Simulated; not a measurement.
# Ba2Cr2S3, r2SCAN: a self-consistent calculation at fixed positions

Program: an electronic-structure code (development build), plane waves with its own PAW datasets. The cell is a crystal's, with a point defect. It was generated, and needn't be a real material.

## Input

Lengths are in Å, energies in eV and positions fractional. Keys for the starting density, mixing and convergence are left out.

```yaml
crystal:
  lattice:
    - [4.376057, 0.050209, 0.005618]
    - [0.056499, 4.858912, 0.033992]
    - [0.012451, 0.066949, 9.590226]
  atoms:
    - { symbol: Ba, position: [0.184005, 0.739286, 0.311953] }
    - { symbol: Ba, position: [0.740866, 0.212748, 0.65728] }
    - { symbol: Cr, position: [0.754649, 0.219622, 0.112606] }
    - { symbol: Cr, position: [0.157492, 0.773334, 0.882759] }
    - { symbol: S, position: [0.257957, 0.301373, 0.952857] }
    - { symbol: S, position: [0.718393, 0.210365, 0.32404] }
    - { symbol: S, position: [0.251655, 0.817523, 0.59869] }
kpoints:
  mp_grid: { grid: [4, 4, 2], shift: [0.5, 0.5, 0.0] }
magnetization:
  spin_polarized: false
scf:
  occupations: { method: fermi_dirac }
  lower_state_search: "off"
hamiltonian:
  pseudopotentials: { kind: paw }
  xc: r2scan
basis:
  ecutwfc: 500
```

## Result

- Free energy: -21413.9384 eV per cell, -3059.1341 eV per atom (its zero depends on the PAW datasets)
- Energy extrapolated to zero smearing: -21413.7479 eV per cell
- Valence electrons: 66
- k-points at the start of the run: 16
- Spin: not polarised

Electrons near each atom are the smooth valence density's integral over a sphere (radii in Å: Ba 1.40, Cr 1.40, S 1.32). The spheres may overlap, only waves up to 11 Å⁻¹ are summed, and the values aren't ionic charges.

| Atom | Electrons |
|---|---|
| Ba 1 | 7.39 |
| Ba 2 | 7.36 |
| Cr 3 | 13.24 |
| Cr 4 | 12.81 |
| S 5 | 5.27 |
| S 6 | 5.58 |
| S 7 | 5.37 |

Long-wave Fourier components of the smooth valence density, as its integral over the cell times exp(-iG·r), in electrons:

| h k l | d, Å | Re | Im |
|---|---|---|---|
| 0 0 1 | 9.589 | 10.2 | -0.60 |
| 0 1 0 | 4.858 | 6.64 | -4.07 |
| 0 0 2 | 4.795 | -1.43 | 0.39 |
| 1 0 0 | 4.375 | 7.45 | -1.86 |
| 0 1 1 | 4.358 | -10.5 | -3.41 |
| 0 1 -1 | 4.309 | 8.75 | -5.12 |
| 1 0 1 | 3.984 | 15.5 | 0.66 |
| 1 0 -1 | 3.977 | -7.10 | -3.73 |
| 0 1 2 | 3.436 | -20.0 | -4.27 |
| 0 1 -2 | 3.389 | 18.7 | 1.26 |
| 1 1 0 | 3.289 | 28.8 | 9.95 |
| 1 0 2 | 3.236 | 20.1 | 2.32 |
| 1 0 -2 | 3.228 | -20.6 | -9.29 |
| 1 -1 0 | 3.214 | -27.0 | -5.17 |

This state isn't known to be the ground state.
